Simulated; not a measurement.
# N2F6H6Ga2, a composed functional: a self-consistent calculation at fixed positions

Program: an electronic-structure code (development build), plane waves with its own PAW datasets. The cell is strained, with displaced atoms. It was generated, and needn't be a real material.

## Input

Lengths are in Å, energies in eV and positions fractional. Keys for the starting density, mixing and convergence are left out.

```yaml
crystal:
  lattice:
    - [-5.690088, 0.338634, -0.013864]
    - [0.338634, -5.307074, 0.056133]
    - [-0.156759, 2.602691, 4.752399]
  atoms:
    - { symbol: "N", position: [0.769796, 0.335177, 0.172752] }
    - { symbol: "N", position: [0.229871, 0.84596, 0.193243] }
    - { symbol: F, position: [0.721534, 0.960172, 0.424901] }
    - { symbol: F, position: [0.278375, 0.466491, 0.404975] }
    - { symbol: F, position: [0.506774, 0.41791, 0.818758] }
    - { symbol: F, position: [0.501795, 0.918683, 0.818839] }
    - { symbol: H, position: [0.720022, 0.545179, 0.279584] }
    - { symbol: H, position: [0.274429, 0.736905, 0.282144] }
    - { symbol: H, position: [0.296829, 0.054479, 0.273036] }
    - { symbol: H, position: [0.712433, 0.220418, 0.272803] }
    - { symbol: Ga, position: [0.74725, 0.157254, 0.806711] }
    - { symbol: Ga, position: [0.248993, 0.676893, 0.825552] }
    - { symbol: H, position: [0.936984, 0.364777, 0.237985] }
    - { symbol: H, position: [0.067719, 0.867881, 0.242569] }
    - { symbol: F, position: [0.002024, 0.402377, 0.781753] }
    - { symbol: F, position: [0.002442, 0.898505, 0.771147] }
kpoints:
  mp_grid: { grid: [3, 4, 4], shift: [0.5, 0.0, 0.5] }
magnetization:
  spin_polarized: false
scf:
  occupations: { method: fermi_dirac, width: 0.013 }
  lower_state_search: "off"
hamiltonian:
  pseudopotentials: { kind: paw }
  xc: { exchange: pbe, correlation: pbe }
total_charge: 1
basis:
  ecutwfc: 420
```

## Result

- Free energy: -13286.1843 eV per cell, -830.3865 eV per atom (its zero depends on the PAW datasets)
- Energy extrapolated to zero smearing: -13286.1778 eV per cell
- Valence electrons: 83
- k-points at the start of the run: 24
- Spin: not polarised

Electrons near each atom are the smooth valence density's integral over a sphere (radii in Å: N 1.02, F 0.96, H 0.66, Ga 1.40). The spheres may overlap, only waves up to 11 Å⁻¹ are summed, and the values aren't ionic charges.

| Atom | Electrons |
|---|---|
| N 1 | 5.62 |
| N 2 | 5.75 |
| F 3 | 6.66 |
| F 4 | 6.60 |
| F 5 | 6.62 |
| F 6 | 6.80 |
| H 7 | 0.86 |
| H 8 | 1.02 |
| H 9 | 0.94 |
| H 10 | 0.96 |
| Ga 11 | 13.61 |
| Ga 12 | 13.24 |
| H 13 | 0.98 |
| H 14 | 1.08 |
| F 15 | 6.76 |
| F 16 | 6.65 |

Long-wave Fourier components of the smooth valence density, as its integral over the cell times exp(-iG·r), in electrons:

| h k l | d, Å | Re | Im |
|---|---|---|---|
| 1 0 0 | 5.657 | -0.57 | 0.16 |
| 0 0 1 | 4.780 | 8.31 | 25.0 |
| 0 1 0 | 4.661 | 1.34 | 0.81 |
| 0 1 -1 | 4.580 | -0.67 | -1.37 |
| 1 -1 0 | 3.808 | -22.7 | 15.2 |
| 1 -1 1 | 3.758 | -20.1 | -17.4 |
| 1 0 -1 | 3.656 | 0.79 | -1.27 |
| 1 0 1 | 3.645 | -2.12 | -0.45 |
| 1 1 0 | 3.417 | 21.2 | 15.3 |
| 1 1 -1 | 3.389 | 19.0 | -16.6 |
| 2 0 0 | 2.829 | -13.7 | -1.32 |
| 0 1 1 | 2.753 | -1.03 | 1.45 |
| 0 1 -2 | 2.703 | 0.94 | 1.69 |
| 0 2 -1 | 2.638 | -13.2 | -0.18 |

This state isn't known to be the ground state.
